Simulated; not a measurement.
# CoN6C6H3, a composed functional: a self-consistent calculation at fixed positions

Program: an electronic-structure code (development build), plane waves with its own PAW datasets. The cell is disordered. It was generated, and needn't be a real material.

## Input

Lengths are in Å, energies in eV and positions fractional. Keys for the starting density, mixing and convergence are left out.

```yaml
crystal:
  lattice:
    - [5.562322, -1.943325, -1.768431]
    - [4.266712, 4.263648, -1.328439]
    - [0.04395, 0.225935, 7.193269]
  atoms:
    - { symbol: Co, position: [0.507301, 0.104321, 0.09451] }
    - { symbol: "N", position: [0.412413, 0.826751, 0.727959] }
    - { symbol: "N", position: [0.317796, 0.637908, 0.127542] }
    - { symbol: "N", position: [0.10237, 0.68127, 0.531026] }
    - { symbol: "N", position: [0.700789, 0.440278, 0.88402] }
    - { symbol: "N", position: [0.527612, 0.405335, 0.483845] }
    - { symbol: "N", position: [0.046746, 0.037126, 0.981688] }
    - { symbol: C, position: [0.796107, 0.478119, 0.245296] }
    - { symbol: C, position: [0.903916, 0.708654, 0.897479] }
    - { symbol: C, position: [0.498719, 0.846225, 0.415226] }
    - { symbol: C, position: [0.611123, 0.093279, 0.714521] }
    - { symbol: C, position: [0.975229, 0.170405, 0.658348] }
    - { symbol: C, position: [0.022518, 0.028724, 0.316132] }
    - { symbol: H, position: [0.944488, 0.718113, 0.214527] }
    - { symbol: H, position: [0.842564, 0.579937, 0.579785] }
    - { symbol: H, position: [0.76152, 0.994317, 0.445883] }
kpoints:
  mp_grid: { grid: [4, 4, 3], shift: [0.5, 0.0, 0.0] }
magnetization:
  spin_polarized: false
scf:
  occupations: { method: fermi_dirac }
  lower_state_search: "off"
hamiltonian:
  pseudopotentials: { kind: paw }
  xc: { exchange: r2scan, correlation: pbe }
basis:
  ecutwfc: 500
```

## Result

- Free energy: -8920.5686 eV per cell, -557.5355 eV per atom (its zero depends on the PAW datasets)
- Energy extrapolated to zero smearing: -8920.3296 eV per cell
- Valence electrons: 74
- k-points at the start of the run: 24
- Spin: not polarised

Electrons near each atom are the smooth valence density's integral over a sphere (radii in Å: Co 1.39, N 1.02, C 1.06, H 0.66). The spheres may overlap, only waves up to 11 Å⁻¹ are summed, and the values aren't ionic charges.

| Atom | Electrons |
|---|---|
| Co 1 | 15.52 |
| N 2 | 4.07 |
| N 3 | 4.09 |
| N 4 | 4.07 |
| N 5 | 4.07 |
| N 6 | 4.07 |
| N 7 | 4.10 |
| C 8 | 2.82 |
| C 9 | 2.81 |
| C 10 | 2.85 |
| C 11 | 2.83 |
| C 12 | 2.81 |
| C 13 | 2.86 |
| H 14 | 0.40 |
| H 15 | 0.39 |
| H 16 | 0.40 |

Long-wave Fourier components of the smooth valence density, as the integral over the cell of the density times exp(-iG·r), in electrons:

| h k l | d, Å | Re | Im |
|---|---|---|---|
| 0 0 1 | 6.871 | 8.93 | -4.30 |
| 0 1 0 | 5.447 | 11.0 | -1.71 |
| 1 0 0 | 5.284 | -13.0 | 4.10 |
| 1 1 0 | 5.067 | 2.60 | 3.97 |
| 1 1 -1 | 4.772 | -13.4 | -0.30 |
| 1 0 -1 | 4.762 | -4.21 | -4.21 |
| 0 1 -1 | 4.403 | 12.0 | -4.39 |
| 0 1 1 | 4.145 | 5.46 | -9.56 |
| 1 0 1 | 3.782 | -9.15 | 6.80 |
| 1 1 1 | 3.619 | -1.03 | 6.70 |
| 0 0 2 | 3.435 | 6.97 | -10.6 |
| 1 1 -2 | 3.310 | -10.7 | 2.17 |
| 1 0 -2 | 3.249 | 4.57 | -14.1 |
| 1 -1 0 | 3.161 | -12.7 | -10.4 |

This state isn't known to be the ground state. Spin polarisation was switched off, and a magnetic state may lie much lower.
